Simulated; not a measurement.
# B2Ir3Lu, a composed functional: a self-consistent calculation at fixed positions

Program: an electronic-structure code (development build), plane waves with its own PAW datasets. The cell is a known structure type with other elements put in, then strained and with its atoms displaced. It was generated, and needn't be a real material.

## Input

Lengths are in Å, energies in eV and positions fractional. Keys for the starting density, mixing and convergence are left out.

```yaml
crystal:
  lattice:
    - [5.301107, -0.000825, -0.00039]
    - [-2.651268, 4.592259, -0.000238]
    - [-0.000219, -0.000281, 2.97822]
  atoms:
    - { symbol: B, position: [0.355234, 0.67727, 0.995193] }
    - { symbol: B, position: [0.673073, 0.305813, 0.006817] }
    - { symbol: Ir, position: [0.458105, 0.002328, 0.570789] }
    - { symbol: Ir, position: [0.542216, 0.516605, 0.545127] }
    - { symbol: Ir, position: [0.975819, 0.428358, 0.502193] }
    - { symbol: Lu, position: [0.010456, 0.980824, 0.936102] }
kpoints:
  mp_grid: { grid: [2, 2, 4], shift: [0, 0, 0] }
magnetization:
  spin_polarized: false
scf:
  occupations: { method: fermi_dirac }
hamiltonian:
  pseudopotentials: { kind: paw }
  xc:
    exchange: pbe
    correlation: pbe
    exx: { coeff: 0.211, omega: 0.193 }
basis:
  ecutwfc: 420
```

## Result

The hybrid ran on the mesh above. Its free energy and density were then corrected to a 4×4×6 mesh, by adding the change that a PBE run showed between the two meshes.

- Free energy: -50856.8181 eV per cell, -8476.1364 eV per atom (its zero depends on the PAW datasets)
- Valence electrons: 82
- k-points at the start of the run: 12
- Spin: not polarised

Electrons near each atom are the smooth valence density's integral over a sphere (radii in Å: B 1.15, Ir 1.40, Lu 1.40). The spheres may overlap, only waves up to 11 Å⁻¹ are summed, and the values aren't ionic charges.

| Atom | Electrons |
|---|---|
| B 1 | 3.33 |
| B 2 | 3.89 |
| Ir 3 | 16.91 |
| Ir 4 | 16.63 |
| Ir 5 | 16.66 |
| Lu 6 | 23.24 |

Long-wave Fourier components of the smooth valence density, as the integral over the cell of the density times exp(-iG·r), in electrons:

| h k l | d, Å | Re | Im |
|---|---|---|---|
| 0 1 0 | 4.592 | 7.09 | -2.24 |
| 1 -1 0 | 4.592 | 5.70 | -5.43 |
| 1 0 0 | 4.590 | 5.94 | 0.93 |
| 0 0 1 | 2.978 | -9.79 | 14.0 |
| 1 -2 0 | 2.651 | 6.45 | -13.2 |
| 1 1 0 | 2.651 | 10.4 | -9.52 |
| 2 -1 0 | 2.651 | 8.31 | 4.86 |
| 0 1 -1 | 2.499 | 21.8 | -2.64 |
| 1 0 -1 | 2.499 | 18.6 | -2.60 |
| 1 -1 -1 | 2.499 | 17.3 | -6.23 |
| 1 -1 1 | 2.499 | 22.1 | 3.05 |
| 0 1 1 | 2.498 | 19.9 | 11.5 |
| 1 0 1 | 2.498 | 20.2 | -1.73 |
| 0 2 0 | 2.296 | 31.2 | 7.20 |

This state isn't known to be the ground state.
